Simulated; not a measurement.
# Cs2H2Zn2Te6F12Sb2Ba, r2SCAN: a self-consistent calculation at fixed positions

Program: an electronic-structure code (development build), plane waves with its own PAW datasets. The cell is a stack of two films. It was generated, and needn't be a real material.

## Input

Lengths are in Å, energies in eV and positions fractional. Keys for the starting density, mixing and convergence are left out.

```yaml
crystal:
  lattice:
    - [4.662018, -0.051471, 0.189165]
    - [1.206208, -10.244087, -0.024419]
    - [0.531288, 0.092265, 12.729409]
  atoms:
    - { symbol: Cs, position: [0.872895, 0.177296, 0.095013] }
    - { symbol: Cs, position: [0.371173, 0.679056, 0.079437] }
    - { symbol: H, position: [0.376649, 0.432277, 0.405313] }
    - { symbol: H, position: [0.374442, 0.930908, 0.404909] }
    - { symbol: Zn, position: [0.875429, 0.180344, 0.456898] }
    - { symbol: Zn, position: [0.876445, 0.6812, 0.354181] }
    - { symbol: Te, position: [0.878452, 0.374623, 0.561225] }
    - { symbol: Te, position: [0.86799, 0.875113, 0.245647] }
    - { symbol: Te, position: [0.869047, 0.487666, 0.249942] }
    - { symbol: Te, position: [0.870426, 0.986802, 0.562449] }
    - { symbol: Te, position: [0.375354, 0.179288, 0.330046] }
    - { symbol: Te, position: [0.370915, 0.677739, 0.48033] }
    - { symbol: F, position: [0.533794, 0.020463, 0.929841] }
    - { symbol: Sb, position: [0.566375, 0.968596, 0.809199] }
    - { symbol: Sb, position: [0.765997, 0.524442, 0.716564] }
    - { symbol: F, position: [0.307908, 0.295533, 0.894236] }
    - { symbol: F, position: [0.283728, 0.107691, 0.779195] }
    - { symbol: F, position: [0.469658, 0.668743, 0.68663] }
    - { symbol: F, position: [0.570161, 0.391454, 0.733543] }
    - { symbol: F, position: [0.046674, 0.383052, 0.743297] }
    - { symbol: F, position: [0.85132, 0.825344, 0.841632] }
    - { symbol: F, position: [0.621853, 0.911461, 0.692622] }
    - { symbol: F, position: [0.948236, 0.660993, 0.698478] }
    - { symbol: F, position: [0.381289, 0.835733, 0.824674] }
    - { symbol: F, position: [0.712081, 0.581459, 0.832297] }
    - { symbol: Ba, position: [0.2395, 0.557349, 0.837916] }
    - { symbol: F, position: [0.764536, 0.098323, 0.795141] }
kpoints:
  mp_grid: { grid: [4, 2, 2], shift: [0.5, 0.0, 0.0] }
magnetization:
  spin_polarized: false
scf:
  occupations: { method: fermi_dirac }
  lower_state_search: "off"
hamiltonian:
  pseudopotentials: { kind: paw }
  xc: r2scan
basis:
  ecutwfc: 500
```

## Result

- Free energy: -88686.5045 eV per cell, -3284.6854 eV per atom (its zero depends on the PAW datasets)
- Energy extrapolated to zero smearing: -88686.3036 eV per cell
- Valence electrons: 264
- k-points at the start of the run: 8
- Spin: not polarised

Electrons near each atom are the smooth valence density's integral over a sphere (radii in Å: Cs 1.40, H 0.66, Zn 1.40, Te 1.40, F 0.96, Sb 1.40, Ba 1.40). The spheres may overlap, only waves up to 11 Å⁻¹ are summed, and the values aren't ionic charges.

| Atom | Electrons |
|---|---|
| Cs 1 | 6.68 |
| Cs 2 | 6.69 |
| H 3 | 0.42 |
| H 4 | 0.42 |
| Zn 5 | 11.38 |
| Zn 6 | 11.41 |
| Te 7 | 14.28 |
| Te 8 | 14.12 |
| Te 9 | 14.12 |
| Te 10 | 14.03 |
| Te 11 | 13.96 |
| Te 12 | 13.92 |
| F 13 | 7.03 |
| Sb 14 | 17.44 |
| Sb 15 | 16.43 |
| F 16 | 6.65 |
| F 17 | 6.79 |
| F 18 | 6.80 |
| F 19 | 6.91 |
| F 20 | 6.82 |
| F 21 | 6.82 |
| F 22 | 7.11 |
| F 23 | 6.92 |
| F 24 | 6.95 |
| F 25 | 7.17 |
| Ba 26 | 7.61 |
| F 27 | 6.91 |

Long-wave Fourier components of the smooth valence density, as its integral over the cell times exp(-iG·r), in electrons:

| h k l | d, Å | Re | Im |
|---|---|---|---|
| 0 0 1 | 12.696 | -32.8 | 50.3 |
| 0 1 0 | 10.229 | -3.30 | 13.9 |
| 0 1 -1 | 8.026 | 15.5 | 5.15 |
| 0 1 1 | 7.907 | 4.84 | 0.57 |
| 0 0 2 | 6.348 | -57.5 | 30.8 |
| 0 1 -2 | 5.431 | 11.4 | -31.4 |
| 0 1 2 | 5.357 | 12.6 | 0.29 |
| 0 2 0 | 5.115 | 15.9 | -14.8 |
| 0 2 -1 | 4.770 | 20.2 | -25.0 |
| 0 2 1 | 4.719 | -2.72 | 40.1 |
| 1 0 0 | 4.612 | 5.50 | 49.1 |
| 1 0 1 | 4.456 | -31.1 | -45.5 |
| 1 1 0 | 4.423 | -24.3 | -5.87 |
| 1 1 1 | 4.275 | -6.30 | 4.57 |

This state isn't known to be the ground state.
